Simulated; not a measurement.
# Rh4Lu2, r2SCAN: a self-consistent calculation at fixed positions

Program: an electronic-structure code (development build), plane waves with its own PAW datasets. The cell is strained, with displaced atoms. It was generated, and needn't be a real material.

## Input

Lengths are in Å, energies in eV and positions fractional. Keys for the starting density, mixing and convergence are left out.

```yaml
crystal:
  lattice:
    - [-0.041027, 3.795084, 3.645458]
    - [3.561924, -0.040101, 3.644531]
    - [3.501741, 3.733974, 0.020083]
  atoms:
    - { symbol: Rh, position: [0.585688, 0.626472, 0.6246] }
    - { symbol: Rh, position: [0.137065, 0.589311, 0.620486] }
    - { symbol: Rh, position: [0.606652, 0.610588, 0.133201] }
    - { symbol: Rh, position: [0.621838, 0.08164, 0.659819] }
    - { symbol: Lu, position: [0.02824, 0.023529, 0.954137] }
    - { symbol: Lu, position: [0.20322, 0.287692, 0.240024] }
kpoints:
  mp_grid: { grid: [4, 4, 4], shift: [0.0, 0.0, 0.5] }
magnetization:
  spin_polarized: false
scf:
  occupations: { method: fermi_dirac }
  lower_state_search: "off"
hamiltonian:
  pseudopotentials: { kind: paw }
  xc: r2scan
basis:
  ecutwfc: 500
```

## Result

- Free energy: -55152.3347 eV per cell, -9192.0558 eV per atom (its zero depends on the PAW datasets)
- Energy extrapolated to zero smearing: -55152.2799 eV per cell
- Valence electrons: 118
- k-points at the start of the run: 32
- Spin: not polarised

Electrons near each atom are the smooth valence density's integral over a sphere (radii in Å: Rh 1.40, Lu 1.40). The spheres may overlap, only waves up to 11 Å⁻¹ are summed, and the values aren't ionic charges.

| Atom | Electrons |
|---|---|
| Rh 1 | 16.65 |
| Rh 2 | 16.68 |
| Rh 3 | 16.65 |
| Rh 4 | 16.60 |
| Lu 5 | 23.07 |
| Lu 6 | 23.05 |

Long-wave Fourier components of the smooth valence density, as the integral over the cell of the density times exp(-iG·r), in electrons:

| h k l | d, Å | Re | Im |
|---|---|---|---|
| 0 1 0 | 4.257 | -4.11 | -4.04 |
| 1 0 0 | 4.257 | 2.87 | -8.66 |
| 1 1 1 | 4.195 | 0.50 | -1.12 |
| 0 0 1 | 4.165 | 3.28 | 5.51 |
| 1 0 1 | 3.783 | 1.53 | -4.02 |
| 1 1 0 | 3.635 | -0.94 | -7.20 |
| 0 1 1 | 3.551 | 1.93 | 6.24 |
| 2 1 1 | 2.629 | 30.6 | 0.94 |
| 1 -1 0 | 2.626 | 29.7 | 15.4 |
| 0 1 -1 | 2.614 | 30.2 | -15.4 |
| 1 1 2 | 2.554 | 30.1 | 4.04 |
| 1 2 1 | 2.547 | 30.2 | -4.08 |
| 1 0 -1 | 2.533 | 28.2 | 0.39 |
| 2 0 1 | 2.280 | 16.2 | 21.0 |

This state isn't known to be the ground state.
